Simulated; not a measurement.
# B4Ca2RbCl, revPBE: a self-consistent calculation at fixed positions

Program: an electronic-structure code (development build), plane waves with its own PAW datasets. The cell is a stack of two films. It was generated, and needn't be a real material.

## Input

Lengths are in Å, energies in eV and positions fractional. Keys for the starting density, mixing and convergence are left out.

```yaml
crystal:
  lattice:
    - [3.694216, -0.013122, 0.050537]
    - [0.012198, -3.477502, 0.01433]
    - [0.130721, -0.039876, 9.527732]
  atoms:
    - { symbol: B, position: [0.242214, 0.900019, 0.1367] }
    - { symbol: B, position: [0.22722, 0.402343, 0.412493] }
    - { symbol: B, position: [0.228596, 0.400753, 0.228865] }
    - { symbol: B, position: [0.235395, 0.889327, 0.500079] }
    - { symbol: Ca, position: [0.743371, 0.405915, 0.045672] }
    - { symbol: Ca, position: [0.746316, 0.883062, 0.321211] }
    - { symbol: Rb, position: [0.591833, 0.368019, 0.67367] }
    - { symbol: Cl, position: [0.078136, 0.887123, 0.880361] }
kpoints:
  mp_grid: { grid: [5, 5, 2], shift: [0.0, 0.0, 0.0] }
magnetization:
  spin_polarized: false
scf:
  occupations: { method: cold, width: 0.0143 }
  lower_state_search: "off"
hamiltonian:
  pseudopotentials: { kind: paw }
  xc: revpbe
basis:
  ecutwfc: 420
```

## Result

- Free energy: -8620.0375 eV per cell, -1077.5047 eV per atom (its zero depends on the PAW datasets)
- Energy extrapolated to zero smearing: -8620.0375 eV per cell
- Valence electrons: 48
- k-points at the start of the run: 26
- Spin: not polarised

Electrons near each atom are the smooth valence density's integral over a sphere (radii in Å: B 1.15, Ca 1.40, Rb 1.40, Cl 1.28). The spheres may overlap, only waves up to 11 Å⁻¹ are summed, and the values aren't ionic charges.

| Atom | Electrons |
|---|---|
| B 1 | 2.72 |
| B 2 | 2.89 |
| B 3 | 2.97 |
| B 4 | 2.63 |
| Ca 5 | 8.78 |
| Ca 6 | 8.89 |
| Rb 7 | 7.59 |
| Cl 8 | 6.31 |

Long-wave Fourier components of the smooth valence density, as its integral over the cell times exp(-iG·r), in electrons:

| h k l | d, Å | Re | Im |
|---|---|---|---|
| 0 0 1 | 9.525 | 2.82 | -5.72 |
| 0 0 2 | 4.762 | -0.95 | 0.99 |
| 1 0 0 | 3.693 | -0.08 | 6.88 |
| 0 1 0 | 3.477 | -0.76 | -0.02 |
| 1 0 1 | 3.475 | 6.87 | 1.19 |
| 1 0 -1 | 3.412 | 1.35 | 3.74 |
| 0 1 1 | 3.275 | 0.74 | -3.64 |
| 0 1 -1 | 3.258 | -5.84 | 1.08 |
| 0 0 3 | 3.175 | 8.25 | -1.81 |
| 1 0 2 | 2.958 | 3.73 | 5.36 |
| 1 0 -2 | 2.881 | 0.39 | -6.32 |
| 0 1 2 | 2.819 | -10.9 | 6.51 |
| 0 1 -2 | 2.797 | 4.35 | -10.3 |
| 1 1 0 | 2.540 | 5.06 | 1.07 |

This state isn't known to be the ground state.
